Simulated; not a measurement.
# F6FeHf, PBE0: a self-consistent calculation at fixed positions

Program: an electronic-structure code (development build), plane waves with its own PAW datasets. The cell is a known structure type with other elements put in, then strained and with its atoms displaced. It was generated, and needn't be a real material.

## Input

Lengths are in Å, energies in eV and positions fractional. Keys for the starting density, mixing and convergence are left out.

```yaml
crystal:
  lattice:
    - [2.711142, 4.664619, -0.060601]
    - [-2.647051, 4.627615, 0.069514]
    - [-0.135101, -3.092914, 4.718382]
  atoms:
    - { symbol: F, position: [0.355155, 0.181971, 0.274757] }
    - { symbol: F, position: [0.739567, 0.378205, 0.288366] }
    - { symbol: F, position: [0.174365, 0.727256, 0.258047] }
    - { symbol: F, position: [0.651958, 0.81291, 0.733425] }
    - { symbol: F, position: [0.260511, 0.620828, 0.730893] }
    - { symbol: F, position: [0.830567, 0.27062, 0.750633] }
    - { symbol: Fe, position: [0.013834, 0.999561, 0.004352] }
    - { symbol: Hf, position: [0.494883, 0.520481, 0.509352] }
kpoints:
  mp_grid: { grid: [3, 3, 2], shift: [0, 0, 0] }
magnetization:
  spin_polarized: false
scf:
  occupations: { method: fermi_dirac }
hamiltonian:
  pseudopotentials: { kind: paw }
  xc: pbe0
basis:
  ecutwfc: 420
```

## Result

The hybrid ran on the mesh above. Its free energy and density were then corrected to a 4×4×4 mesh, by adding the change that a PBE run showed between the two meshes.

- Free energy: -25054.0237 eV per cell, -3131.7530 eV per atom (its zero depends on the PAW datasets)
- Valence electrons: 84
- k-points at the start of the run: 10
- Spin: not polarised

Electrons near each atom are the smooth valence density's integral over a sphere (radii in Å: F 0.96, Fe 1.40, Hf 1.40). The spheres may overlap, only waves up to 11 Å⁻¹ are summed, and the values aren't ionic charges.

| Atom | Electrons |
|---|---|
| F 1 | 6.82 |
| F 2 | 6.82 |
| F 3 | 6.89 |
| F 4 | 6.90 |
| F 5 | 6.81 |
| F 6 | 6.83 |
| Fe 7 | 15.08 |
| Hf 8 | 25.61 |

Long-wave Fourier components of the smooth valence density, as its integral over the cell times exp(-iG·r), in electrons:

| h k l | d, Å | Re | Im |
|---|---|---|---|
| 0 0 1 | 4.717 | -12.1 | 1.05 |
| 0 1 0 | 4.440 | -13.4 | 2.68 |
| 1 1 -1 | 4.411 | -9.76 | 0.24 |
| 1 0 0 | 4.379 | -10.1 | -1.72 |
| 1 0 -1 | 3.971 | 42.1 | 0.44 |
| 1 1 0 | 3.888 | 39.2 | -2.97 |
| 0 1 -1 | 3.789 | 40.2 | -0.32 |
| 0 1 1 | 2.867 | 22.0 | -3.21 |
| 1 1 -2 | 2.811 | 20.0 | -1.11 |
| 1 0 1 | 2.765 | 20.6 | -1.53 |
| 2 1 -1 | 2.697 | 14.2 | -2.18 |
| 1 -1 0 | 2.677 | 15.3 | 1.66 |
| 1 2 -1 | 2.665 | 11.3 | -3.64 |
| 1 0 -2 | 2.465 | -2.22 | -2.19 |

This state isn't known to be the ground state.
